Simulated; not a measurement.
# O4K2F2S2, r2SCAN: a self-consistent calculation at fixed positions

Program: an electronic-structure code (development build), plane waves with its own PAW datasets. The cell is strained, with displaced atoms. It was generated, and needn't be a real material.

## Input

Lengths are in Å, energies in eV and positions fractional. Keys for the starting density, mixing and convergence are left out.

```yaml
crystal:
  lattice:
    - [7.097196, 0.000872, 0.000606]
    - [0.00071, 5.777853, -0.002736]
    - [-1.44567, -0.002321, 4.528311]
  atoms:
    - { symbol: O, position: [0.683537, 0.032686, 0.324502] }
    - { symbol: O, position: [0.294127, 0.525189, 0.66707] }
    - { symbol: O, position: [0.290283, 0.959268, 0.670218] }
    - { symbol: O, position: [0.691963, 0.452389, 0.318953] }
    - { symbol: K, position: [0.290818, 0.245057, 0.143718] }
    - { symbol: K, position: [0.715648, 0.749251, 0.845116] }
    - { symbol: F, position: [0.870762, 0.268237, 0.760233] }
    - { symbol: F, position: [0.111365, 0.724903, 0.205068] }
    - { symbol: S, position: [0.827945, 0.239497, 0.41262] }
    - { symbol: S, position: [0.174729, 0.758053, 0.582519] }
kpoints:
  mp_grid: { grid: [3, 3, 4], shift: [0.5, 0.0, 0.5] }
magnetization:
  spin_polarized: false
scf:
  occupations: { method: gaussian, width: 0.041 }
  lower_state_search: "off"
hamiltonian:
  pseudopotentials: { kind: paw }
  xc: r2scan
total_charge: -1
basis:
  ecutwfc: 500
```

## Result

- Free energy: -8785.6061 eV per cell, -878.5606 eV per atom (its zero depends on the PAW datasets)
- Energy extrapolated to zero smearing: -8785.6054 eV per cell
- Valence electrons: 69
- k-points at the start of the run: 18
- Spin: not polarised

Electrons near each atom are the smooth valence density's integral over a sphere (radii in Å: O 0.95, K 1.40, F 0.96, S 1.32). The spheres may overlap, only waves up to 11 Å⁻¹ are summed, and the values aren't ionic charges.

| Atom | Electrons |
|---|---|
| O 1 | 5.86 |
| O 2 | 5.82 |
| O 3 | 6.04 |
| O 4 | 5.87 |
| K 5 | 7.83 |
| K 6 | 7.82 |
| F 7 | 6.86 |
| F 8 | 6.78 |
| S 9 | 7.86 |
| S 10 | 7.98 |

Long-wave Fourier components of the smooth valence density, as its integral over the cell times exp(-iG·r), in electrons:

| h k l | d, Å | Re | Im |
|---|---|---|---|
| 1 0 0 | 6.761 | 3.37 | 0.12 |
| 0 1 0 | 5.778 | -1.13 | -0.47 |
| 0 0 1 | 4.528 | -6.60 | 0.03 |
| 1 0 -1 | 4.438 | -2.96 | -1.31 |
| 1 -1 0 | 4.393 | -8.12 | -1.10 |
| 1 1 0 | 4.392 | 5.74 | 1.26 |
| 0 1 -1 | 3.566 | 4.57 | 0.99 |
| 0 1 1 | 3.562 | -5.80 | 0.85 |
| 1 1 -1 | 3.521 | -23.0 | 0.23 |
| 1 -1 -1 | 3.518 | 20.3 | -1.96 |
| 2 0 0 | 3.381 | -27.2 | -1.48 |
| 1 0 1 | 3.324 | 2.88 | 0.57 |
| 2 0 -1 | 3.218 | 18.5 | 2.38 |
| 2 -1 0 | 2.918 | -16.5 | -1.21 |

This state isn't known to be the ground state.
